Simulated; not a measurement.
# V6Rh2, PBE: a self-consistent calculation at fixed positions

Program: an electronic-structure code (development build), plane waves with its own PAW datasets. The cell is strained, with displaced atoms. It was generated, and needn't be a real material.

## Input

Lengths are in Å, energies in eV and positions fractional. Keys for the starting density, mixing and convergence are left out.

```yaml
crystal:
  lattice:
    - [4.757321, 0.019625, -0.151624]
    - [0.019625, 4.769757, 0.034861]
    - [-0.151624, 0.034861, 4.764141]
  atoms:
    - { symbol: V, position: [0.259136, 0.999554, 0.505188] }
    - { symbol: V, position: [0.504601, 0.751069, 0.992502] }
    - { symbol: V, position: [0.748945, 0.013466, 0.504531] }
    - { symbol: V, position: [0.504402, 0.255047, 0.009688] }
    - { symbol: V, position: [0.002668, 0.5064, 0.759316] }
    - { symbol: V, position: [0.007053, 0.496752, 0.251346] }
    - { symbol: Rh, position: [0.991787, 0.004968, 0.002648] }
    - { symbol: Rh, position: [0.491574, 0.497684, 0.490056] }
kpoints:
  mp_grid: { grid: [4, 4, 4], shift: [0.5, 0.5, 0.5] }
magnetization:
  spin_polarized: false
scf:
  occupations: { method: fermi_dirac }
  lower_state_search: "off"
hamiltonian:
  pseudopotentials: { kind: paw }
  xc: pbe
basis:
  ecutwfc: 420
```

## Result

- Free energy: -30282.6451 eV per cell, -3785.3306 eV per atom (its zero depends on the PAW datasets)
- Energy extrapolated to zero smearing: -30282.5133 eV per cell
- Valence electrons: 112
- k-points at the start of the run: 32
- Spin: not polarised

Electrons near each atom are the smooth valence density's integral over a sphere (radii in Å: V 1.40, Rh 1.40). The spheres may overlap, only waves up to 11 Å⁻¹ are summed, and the values aren't ionic charges.

| Atom | Electrons |
|---|---|
| V 1 | 12.53 |
| V 2 | 12.52 |
| V 3 | 12.53 |
| V 4 | 12.55 |
| V 5 | 12.51 |
| V 6 | 12.55 |
| Rh 7 | 16.58 |
| Rh 8 | 16.60 |

Long-wave Fourier components of the smooth valence density, as the integral over the cell of the density times exp(-iG·r), in electrons:

| h k l | d, Å | Re | Im |
|---|---|---|---|
| 0 1 0 | 4.769 | -0.30 | -1.30 |
| 0 0 1 | 4.756 | 0.55 | -0.62 |
| 1 0 0 | 4.750 | -0.69 | -0.05 |
| 1 0 -1 | 3.474 | 6.69 | 1.10 |
| 0 1 1 | 3.393 | 3.08 | 1.73 |
| 1 1 0 | 3.381 | 5.68 | 1.75 |
| 1 -1 0 | 3.351 | 4.06 | 1.77 |
| 0 1 -1 | 3.343 | 6.05 | -0.54 |
| 1 0 1 | 3.259 | 5.85 | 2.30 |
| 1 -1 -1 | 2.814 | 1.10 | 1.29 |
| 1 1 -1 | 2.802 | -1.02 | 0.36 |
| 1 1 1 | 2.712 | 0.32 | -1.22 |
| 1 -1 1 | 2.670 | 0.88 | -0.36 |
| 0 2 0 | 2.385 | 30.7 | -1.15 |

This state isn't known to be the ground state.
